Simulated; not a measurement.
# Sn2Er2Pt4, PBE: a self-consistent calculation at fixed positions

Program: an electronic-structure code (development build), plane waves with its own PAW datasets. The cell matches entry 1524782 of the Crystallography Open Database, at 1.038 times its volume per atom.

## Input

Lengths are in Å, energies in eV and positions fractional. Keys for the starting density, mixing and convergence are left out.

```yaml
crystal:
  lattice:
    - [2.277033, 3.943934, 0.0]
    - [-2.277033, 3.943934, 0.0]
    - [0.0, 0.0, 9.05042]
  atoms:
    - { symbol: Sn, position: [0.0, 0.0, 0.0] }
    - { symbol: Sn, position: [0.0, 0.0, 0.5] }
    - { symbol: Er, position: [0.3333, 0.3334, 0.25] }
    - { symbol: Er, position: [0.6666, 0.6667, 0.75] }
    - { symbol: Pt, position: [0.3333, 0.3334, 0.59] }
    - { symbol: Pt, position: [0.6666, 0.6667, 0.09] }
    - { symbol: Pt, position: [0.3333, 0.3334, 0.91] }
    - { symbol: Pt, position: [0.6667, 0.6667, 0.41] }
kpoints:
  mp_grid: { grid: [5, 5, 2], shift: [0.0, 0.0, 0.0] }
magnetization:
  spin_polarized: false
scf:
  occupations: { method: fermi_dirac }
  lower_state_search: "off"
hamiltonian:
  pseudopotentials: { kind: paw }
  xc: pbe
basis:
  ecutwfc: 420
```

## Result

- Free energy: -86319.6635 eV per cell, -10789.9579 eV per atom (its zero depends on the PAW datasets)
- Energy extrapolated to zero smearing: -86319.0452 eV per cell
- Valence electrons: 144
- k-points at the start of the run: 26
- Spin: not polarised

Electrons near each atom are the smooth valence density's integral over a sphere (radii in Å: Sn 1.40, Er 1.40, Pt 1.40). The spheres may overlap, only waves up to 11 Å⁻¹ are summed, and the values aren't ionic charges.

| Atom | Electrons |
|---|---|
| Sn 1 | 12.37 |
| Sn 2 | 12.37 |
| Er 3 | 20.02 |
| Er 4 | 20.02 |
| Pt 5 | 17.03 |
| Pt 6 | 17.03 |
| Pt 7 | 17.03 |
| Pt 8 | 17.03 |

Long-wave Fourier components of the smooth valence density, as its integral over the cell times exp(-iG·r), in electrons:

| h k l | d, Å | Re | Im |
|---|---|---|---|
| 0 0 2 | 4.525 | 9.96 | 0.00 |
| 0 1 0 | 3.944 | -23.8 | 0.01 |
| 1 0 0 | 3.944 | -23.8 | -0.01 |
| 1 1 0 | 3.944 | -23.7 | 0.00 |
| 0 1 1 | 3.616 | -4.55 | 0.00 |
| 0 1 -1 | 3.616 | 4.55 | 0.00 |
| 1 0 1 | 3.616 | -4.55 | -0.01 |
| 1 0 -1 | 3.616 | 4.54 | 0.00 |
| 1 1 1 | 3.616 | 4.56 | 0.00 |
| 1 1 -1 | 3.616 | -4.54 | -0.01 |
| 0 1 2 | 2.973 | 21.4 | 0.00 |
| 0 1 -2 | 2.973 | 21.4 | 0.00 |
| 1 0 2 | 2.973 | 21.4 | 0.01 |
| 1 0 -2 | 2.973 | 21.4 | 0.00 |

This state isn't known to be the ground state.
